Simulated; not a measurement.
# Te8Li4Zn2, PBE: a self-consistent calculation at fixed positions

Program: an electronic-structure code (development build), plane waves with its own PAW datasets. The cell is a known structure type with other elements put in, then strained and with its atoms displaced. It was generated, and needn't be a real material.

## Input

Lengths are in Å, energies in eV and positions fractional. Keys for the starting density, mixing and convergence are left out.

```yaml
crystal:
  lattice:
    - [0.033633, 5.27827, 5.591796]
    - [5.409765, 0.071726, 5.553703]
    - [5.394557, 5.224968, 0.086935]
  atoms:
    - { symbol: Te, position: [0.259715, 0.24865, 0.245918] }
    - { symbol: Te, position: [0.271602, 0.769224, 0.741276] }
    - { symbol: Te, position: [0.26406, 0.230179, 0.770054] }
    - { symbol: Te, position: [0.760409, 0.243595, 0.753849] }
    - { symbol: Te, position: [0.7462, 0.275413, 0.224563] }
    - { symbol: Te, position: [0.74634, 0.743926, 0.75234] }
    - { symbol: Te, position: [0.226906, 0.738866, 0.276886] }
    - { symbol: Te, position: [0.710526, 0.774145, 0.257986] }
    - { symbol: Li, position: [0.49262, 0.50008, 0.51114] }
    - { symbol: Li, position: [0.989776, 0.49585, 0.485204] }
    - { symbol: Li, position: [0.494139, 0.495582, 0.028633] }
    - { symbol: Li, position: [0.491649, 0.02894, 0.501715] }
    - { symbol: Zn, position: [0.121475, 0.123882, 0.122135] }
    - { symbol: Zn, position: [0.871358, 0.876604, 0.883503] }
kpoints:
  mp_grid: { grid: [3, 3, 3], shift: [0.5, 0.0, 0.5] }
magnetization:
  spin_polarized: false
scf:
  occupations: { method: fermi_dirac }
  lower_state_search: "off"
hamiltonian:
  pseudopotentials: { kind: paw }
  xc: pbe
basis:
  ecutwfc: 420
```

## Result

- Free energy: -63296.5221 eV per cell, -4521.1801 eV per atom (its zero depends on the PAW datasets)
- Energy extrapolated to zero smearing: -63296.3727 eV per cell
- Valence electrons: 164
- k-points at the start of the run: 14
- Spin: not polarised

Electrons near each atom are the smooth valence density's integral over a sphere (radii in Å: Te 1.40, Li 1.40, Zn 1.40). The spheres may overlap, only waves up to 11 Å⁻¹ are summed, and the values aren't ionic charges.

| Atom | Electrons |
|---|---|
| Te 1 | 14.16 |
| Te 2 | 14.11 |
| Te 3 | 14.28 |
| Te 4 | 14.20 |
| Te 5 | 14.20 |
| Te 6 | 14.10 |
| Te 7 | 14.17 |
| Te 8 | 14.18 |
| Li 9 | 3.02 |
| Li 10 | 3.01 |
| Li 11 | 3.22 |
| Li 12 | 3.18 |
| Zn 13 | 12.23 |
| Zn 14 | 12.01 |

Long-wave Fourier components of the smooth valence density, as its integral over the cell times exp(-iG·r), in electrons:

| h k l | d, Å | Re | Im |
|---|---|---|---|
| 1 1 1 | 6.277 | -6.03 | -0.40 |
| 1 0 0 | 6.226 | 5.11 | 0.04 |
| 0 1 0 | 6.165 | 12.7 | -0.64 |
| 0 0 1 | 6.144 | 11.7 | -0.53 |
| 1 1 0 | 5.528 | -0.54 | -4.19 |
| 0 1 1 | 5.385 | 0.71 | -2.70 |
| 1 0 1 | 5.215 | 0.05 | 2.97 |
| 1 2 1 | 3.875 | -18.3 | 6.84 |
| 1 0 -1 | 3.840 | 19.0 | 3.14 |
| 2 1 1 | 3.838 | -18.7 | -5.08 |
| 1 1 2 | 3.752 | -18.5 | -1.14 |
| 0 1 -1 | 3.750 | 18.7 | -9.80 |
| 1 -1 0 | 3.740 | 17.9 | -0.51 |
| 2 2 1 | 3.338 | -10.2 | -1.11 |

This state isn't known to be the ground state.
